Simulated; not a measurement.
# Bi2ClIO4, r2SCAN: a self-consistent calculation at fixed positions

Program: an electronic-structure code (development build), plane waves with its own PAW datasets. The cell is a slab in vacuum. It was generated, and needn't be a real material.

## Input

Lengths are in Å, energies in eV and positions fractional. Keys for the starting density, mixing and convergence are left out.

```yaml
crystal:
  lattice:
    - [9.307376, 0.0, 0.0]
    - [-0.008349, 3.848784, 0.0]
    - [0.0, 0.0, 19.23339414]
  atoms:
    - { symbol: Bi, position: [0.725651, 0.492796, 0.55806032] }
    - { symbol: Bi, position: [0.26549, 0.534352, 0.546774] }
    - { symbol: Cl, position: [0.973748, 0.01514, 0.4507027] }
    - { symbol: I, position: [0.491688, 0.028258, 0.44633304] }
    - { symbol: O, position: [0.843873, 0.492244, 0.44423579] }
    - { symbol: O, position: [0.861081, 0.975175, 0.54727288] }
    - { symbol: O, position: [0.154423, 0.517674, 0.44193968] }
    - { symbol: O, position: [0.157028, 0.990347, 0.53471075] }
kpoints:
  mp_grid: { grid: [2, 5, 1], shift: [0.5, 0.5, 0.0] }
magnetization:
  spin_polarized: false
scf:
  occupations: { method: fermi_dirac }
  lower_state_search: "off"
hamiltonian:
  pseudopotentials: { kind: paw }
  xc: r2scan
efield:
  axis: 3
  dipole_correction: true
  amplitude: 0.266
basis:
  ecutwfc: 500
```

## Result

- Free energy: -35694.9098 eV per cell, -4461.8637 eV per atom (its zero depends on the PAW datasets)
- Energy extrapolated to zero smearing: -35694.8351 eV per cell
- Valence electrons: 78
- k-points at the start of the run: 5
- Spin: not polarised

Electrons near each atom are the smooth valence density's integral over a sphere (radii in Å: Bi 1.40, Cl 1.28, I 1.40, O 0.95). The spheres may overlap, only waves up to 11 Å⁻¹ are summed, and the values aren't ionic charges.

| Atom | Electrons |
|---|---|
| Bi 1 | 12.54 |
| Bi 2 | 12.74 |
| Cl 3 | 5.80 |
| I 4 | 15.01 |
| O 5 | 5.30 |
| O 6 | 5.50 |
| O 7 | 5.33 |
| O 8 | 5.60 |

Long-wave Fourier components of the smooth valence density, as its integral over the cell times exp(-iG·r), in electrons:

| h k l | d, Å | Re | Im |
|---|---|---|---|
| 0 0 1 | 19.233 | -72.8 | 0.47 |
| 0 0 2 | 9.617 | 58.7 | -0.93 |
| 1 0 0 | 9.307 | 0.69 | -0.33 |
| 1 0 1 | 8.378 | -1.95 | 2.42 |
| 1 0 -1 | 8.378 | 0.27 | -1.05 |
| 1 0 2 | 6.688 | 2.99 | -4.88 |
| 1 0 -2 | 6.688 | -0.56 | 1.64 |
| 0 0 3 | 6.411 | -38.7 | 1.41 |
| 1 0 3 | 5.280 | -3.33 | 7.23 |
| 1 0 -3 | 5.280 | 0.10 | -1.62 |
| 0 0 4 | 4.808 | 17.1 | -1.97 |
| 2 0 0 | 4.654 | -10.1 | 2.07 |
| 2 0 1 | 4.523 | 10.3 | -13.7 |
| 2 0 -1 | 4.523 | 8.57 | 9.82 |

This state isn't known to be the ground state.
